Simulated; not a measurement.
# As4Te6, r2SCAN: a self-consistent calculation at fixed positions

Program: an electronic-structure code (development build), plane waves with its own PAW datasets. The cell matches entry 9017478 of the Crystallography Open Database, at 1.009 times its volume per atom.

## Input

Lengths are in Å, energies in eV and positions fractional. Keys for the starting density, mixing and convergence are left out.

```yaml
crystal:
  lattice:
    - [7.18968266, 2.01343209, 0.0]
    - [7.18968266, -2.01343209, 0.0]
    - [0.87459679, 0.0, -9.87757188]
  atoms:
    - { symbol: As, position: [0.6129, 0.6129, 0.5596] }
    - { symbol: As, position: [0.3871, 0.3871, 0.4404] }
    - { symbol: As, position: [0.201, 0.201, 0.8592] }
    - { symbol: As, position: [0.799, 0.799, 0.1408] }
    - { symbol: Te, position: [0.0289, 0.0289, 0.7116] }
    - { symbol: Te, position: [0.9711, 0.9711, 0.2884] }
    - { symbol: Te, position: [0.778, 0.778, 0.6594] }
    - { symbol: Te, position: [0.222, 0.222, 0.3406] }
    - { symbol: Te, position: [0.3747, 0.3747, 0.9637] }
    - { symbol: Te, position: [0.6253, 0.6253, 0.0363] }
kpoints:
  mp_grid: { grid: [5, 5, 2], shift: [0.0, 0.0, 0.5] }
magnetization:
  spin_polarized: false
scf:
  occupations: { method: fermi_dirac }
  lower_state_search: "off"
hamiltonian:
  pseudopotentials: { kind: paw }
  xc: r2scan
basis:
  ecutwfc: 500
```

## Result

- Free energy: -61427.1555 eV per cell, -6142.7155 eV per atom (its zero depends on the PAW datasets)
- Energy extrapolated to zero smearing: -61427.1496 eV per cell
- Valence electrons: 156
- k-points at the start of the run: 15
- Spin: not polarised

Electrons near each atom are the smooth valence density's integral over a sphere (radii in Å: As 1.40, Te 1.40). The spheres may overlap, only waves up to 11 Å⁻¹ are summed, and the values aren't ionic charges.

| Atom | Electrons |
|---|---|
| As 1 | 13.85 |
| As 2 | 13.85 |
| As 3 | 13.81 |
| As 4 | 13.81 |
| Te 5 | 14.04 |
| Te 6 | 14.04 |
| Te 7 | 14.06 |
| Te 8 | 14.06 |
| Te 9 | 14.05 |
| Te 10 | 14.05 |

Long-wave Fourier components of the smooth valence density, as its integral over the cell times exp(-iG·r), in electrons:

| h k l | d, Å | Re | Im |
|---|---|---|---|
| 0 0 1 | 9.878 | -2.59 | 0.00 |
| 1 1 0 | 7.162 | -18.5 | 0.00 |
| 1 1 1 | 6.058 | 6.94 | 0.00 |
| 1 1 -1 | 5.569 | -26.1 | 0.00 |
| 0 0 2 | 4.939 | 3.12 | 0.00 |
| 1 1 2 | 4.245 | -13.2 | 0.00 |
| 1 1 -2 | 3.908 | 5.42 | 0.00 |
| 0 1 0 | 3.877 | -0.22 | 0.00 |
| 1 0 0 | 3.877 | -0.22 | 0.00 |
| 0 1 1 | 3.638 | -1.58 | 0.00 |
| 1 0 1 | 3.638 | -1.58 | 0.00 |
| 2 2 0 | 3.581 | -2.80 | 0.00 |
| 0 1 -1 | 3.580 | -2.47 | 0.00 |
| 1 0 -1 | 3.580 | -2.47 | 0.00 |

This state isn't known to be the ground state.
